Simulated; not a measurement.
# Eu2NP, PBE: a self-consistent calculation at fixed positions

Program: an electronic-structure code (development build), plane waves with its own PAW datasets. The cell is a known structure type with other elements put in, at an estimated volume. It was generated, and needn't be a real material.

## Input

Lengths are in Å, energies in eV and positions fractional. Keys for the starting density, mixing and convergence are left out.

```yaml
crystal:
  lattice:
    - [2.01132, 3.483706, 0.0]
    - [-2.01132, 3.483706, 0.0]
    - [0.0, -2.322471, 6.696754]
  atoms:
    - { symbol: Eu, position: [0.23728, 0.23728, 0.71184] }
    - { symbol: Eu, position: [0.76272, 0.76272, 0.28816] }
    - { symbol: "N", position: [0.0, 0.0, 0.0] }
    - { symbol: P, position: [0.5, 0.5, 0.5] }
kpoints:
  mp_grid: { grid: [5, 5, 3], shift: [0.5, 0.5, 0.0] }
magnetization:
  spin_polarized: false
scf:
  occupations: { method: fermi_dirac }
  lower_state_search: "off"
hamiltonian:
  pseudopotentials: { kind: paw }
  xc: pbe
basis:
  ecutwfc: 420
```

## Result

- Free energy: -18661.6464 eV per cell, -4665.4116 eV per atom (its zero depends on the PAW datasets)
- Energy extrapolated to zero smearing: -18660.8475 eV per cell
- Valence electrons: 44
- k-points at the start of the run: 24
- Spin: not polarised

Electrons near each atom are the smooth valence density's integral over a sphere (radii in Å: Eu 1.40, N 1.02, P 1.39). The spheres may overlap, only waves up to 11 Å⁻¹ are summed, and the values aren't ionic charges.

| Atom | Electrons |
|---|---|
| Eu 1 | 14.72 |
| Eu 2 | 14.72 |
| N 3 | 4.36 |
| P 4 | 4.84 |

Long-wave Fourier components of the smooth valence density, as its integral over the cell times exp(-iG·r), in electrons:

| h k l | d, Å | Re | Im |
|---|---|---|---|
| 0 0 1 | 6.697 | -6.46 | 0.00 |
| 0 1 0 | 3.433 | 3.11 | 0.00 |
| 1 1 -1 | 3.433 | 3.11 | 0.00 |
| 1 0 0 | 3.433 | 3.11 | 0.00 |
| 0 0 2 | 3.348 | -12.5 | 0.00 |
| 1 1 0 | 3.291 | -14.5 | 0.00 |
| 0 1 -1 | 3.291 | -14.5 | 0.00 |
| 1 0 -1 | 3.291 | -14.5 | 0.00 |
| 0 1 1 | 2.862 | 22.3 | 0.00 |
| 1 0 1 | 2.862 | 22.3 | 0.00 |
| 1 1 -2 | 2.862 | 22.3 | 0.00 |
| 1 1 1 | 2.632 | 8.26 | 0.00 |
| 0 1 -2 | 2.632 | 8.26 | 0.00 |
| 1 0 -2 | 2.632 | 8.26 | 0.00 |

This state isn't known to be the ground state.
